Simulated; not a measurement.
# CoC2N2S2, PBEsol +U: a self-consistent calculation at fixed positions

Program: an electronic-structure code (development build), plane waves with its own PAW datasets. The cell is strained, with displaced atoms. It was generated, and needn't be a real material.

## Input

Lengths are in Å, energies in eV and positions fractional. Keys for the starting density, mixing and convergence are left out.

```yaml
crystal:
  lattice:
    - [-0.003724, 3.726359, 0.006394]
    - [5.289961, -1.868476, 0.001985]
    - [1.676355, -0.011865, -5.92506]
  atoms:
    - { symbol: Co, position: [0.035011, 0.020688, 0.991961] }
    - { symbol: C, position: [0.752974, 0.540721, 0.786309] }
    - { symbol: C, position: [0.209138, 0.492892, 0.223791] }
    - { symbol: "N", position: [0.891454, 0.740964, 0.823985] }
    - { symbol: "N", position: [0.089004, 0.281769, 0.153178] }
    - { symbol: S, position: [0.627388, 0.241764, 0.697829] }
    - { symbol: S, position: [0.354159, 0.751392, 0.255269] }
kpoints:
  mp_grid: { grid: [5, 4, 3], shift: [0.0, 0.5, 0.5] }
magnetization:
  spin_polarized: true
scf:
  occupations: { method: cold, width: 0.0903 }
hamiltonian:
  pseudopotentials: { kind: paw }
  xc: pbesol
  hubbard:
    projectors: all-electron-ortho-atomic
    sites:
      - { species: Co, l: d, u_eff: 6.56 }
      - { species: "N", l: p, u_eff: 0.0 }
    v: [{ species: [Co, "N"], l: [d, p], v: 0.91, r_cut: 2.315 }]
basis:
  ecutwfc: 420
```

## Result

- Free energy: -8107.2926 eV per cell, -1158.1847 eV per atom (its zero depends on the PAW datasets)
- Energy extrapolated to zero smearing: -8107.2926 eV per cell
- Valence electrons: 47
- k-points at the start of the run: 30
- Spin: collinear
- Total spin moment of the cell: about 3.0 μB

Electrons near each atom are the smooth valence density's integral over a sphere (radii in Å: Co 1.39, C 1.06, N 1.02, S 1.32). The spheres may overlap, only waves up to 11 Å⁻¹ are summed, and the values aren't ionic charges. The spin moments are the program's own, from other spheres that don't overlap.

| Atom | Electrons | Spin moment, μB |
|---|---|---|
| Co 1 | 16.36 | 2.45 |
| C 2 | 4.68 | 0.00 |
| C 3 | 4.77 | 0.01 |
| N 4 | 5.37 | 0.01 |
| N 5 | 5.09 | 0.03 |
| S 6 | 5.36 | 0.04 |
| S 7 | 6.11 | 0.01 |

Long-wave Fourier components of the smooth valence density, as its integral over the cell times exp(-iG·r), in electrons:

| h k l | d, Å | Re | Im |
|---|---|---|---|
| 0 0 1 | 5.927 | 19.6 | 0.79 |
| 0 1 0 | 5.090 | 7.63 | -1.28 |
| 0 1 1 | 4.514 | 12.6 | 0.53 |
| 1 -1 0 | 3.500 | 11.8 | -0.85 |
| 1 0 0 | 3.498 | 15.6 | -2.78 |
| 0 1 -1 | 3.429 | 12.3 | -2.45 |
| 1 -1 -1 | 3.150 | 1.87 | -2.88 |
| 1 0 1 | 3.139 | 4.16 | -3.26 |
| 0 0 2 | 2.963 | 0.65 | -0.27 |
| 0 1 2 | 2.930 | 8.79 | -1.87 |
| 1 0 -1 | 2.900 | 26.0 | -3.13 |
| 1 -1 1 | 2.894 | 26.1 | 2.36 |
| 0 2 1 | 2.609 | 12.2 | -2.64 |
| 0 2 0 | 2.545 | 4.87 | -3.16 |

This state isn't known to be the ground state.
